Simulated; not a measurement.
# Au2SmIn3, r2SCAN: a self-consistent calculation at fixed positions

Program: an electronic-structure code (development build), plane waves with its own PAW datasets. The cell is a known structure type with other elements put in, then strained and with its atoms displaced. It was generated, and needn't be a real material.

## Input

Lengths are in Å, energies in eV and positions fractional. Keys for the starting density, mixing and convergence are left out.

```yaml
crystal:
  lattice:
    - [3.243424, 5.4026, 0.000583]
    - [-3.125343, 5.334426, 0.016805]
    - [-0.012585, 0.007789, 4.712482]
  atoms:
    - { symbol: Au, position: [0.345564, 0.370143, 0.974258] }
    - { symbol: Au, position: [0.675718, 0.648977, 0.018367] }
    - { symbol: Sm, position: [0.011395, 0.962818, 0.008404] }
    - { symbol: In, position: [0.535699, 0.480576, 0.491012] }
    - { symbol: In, position: [0.498959, 0.98749, 0.503525] }
    - { symbol: In, position: [0.023874, 0.466111, 0.514366] }
kpoints:
  mp_grid: { grid: [3, 4, 4], shift: [0.5, 0.0, 0.5] }
magnetization:
  spin_polarized: false
scf:
  occupations: { method: fermi_dirac, width: 0.0368 }
  lower_state_search: standard
hamiltonian:
  pseudopotentials: { kind: paw }
  xc: r2scan
basis:
  ecutwfc: 500
```

## Result

- Free energy: -51417.7880 eV per cell, -8569.6313 eV per atom (its zero depends on the PAW datasets)
- Energy extrapolated to zero smearing: -51417.7729 eV per cell
- Valence electrons: 93
- k-points at the start of the run: 24
- Spin: not polarised

Electrons near each atom are the smooth valence density's integral over a sphere (radii in Å: Au 1.40, Sm 1.40, In 1.40). The spheres may overlap, only waves up to 11 Å⁻¹ are summed, and the values aren't ionic charges.

| Atom | Electrons |
|---|---|
| Au 1 | 17.83 |
| Au 2 | 17.82 |
| Sm 3 | 13.55 |
| In 4 | 11.46 |
| In 5 | 11.38 |
| In 6 | 11.40 |

Long-wave Fourier components of the smooth valence density, as its integral over the cell times exp(-iG·r), in electrons:

| h k l | d, Å | Re | Im |
|---|---|---|---|
| 1 0 0 | 5.529 | -14.5 | 0.91 |
| 0 1 0 | 5.425 | -18.9 | 1.47 |
| 1 1 0 | 5.368 | -9.04 | 0.76 |
| 0 0 1 | 4.712 | 12.2 | 0.65 |
| 1 0 -1 | 3.592 | 1.66 | -0.32 |
| 1 0 1 | 3.582 | 8.39 | -0.32 |
| 0 1 1 | 3.569 | 4.10 | 4.49 |
| 1 1 1 | 3.547 | 6.17 | 3.12 |
| 0 1 -1 | 3.547 | -1.97 | 6.80 |
| 1 1 -1 | 3.535 | 12.9 | 6.55 |
| 1 -1 0 | 3.184 | 25.1 | -2.18 |
| 2 1 0 | 3.149 | 25.1 | 0.13 |
| 1 2 0 | 3.091 | 22.4 | -0.12 |
| 2 0 0 | 2.765 | 17.5 | -4.75 |

This state isn't known to be the ground state.
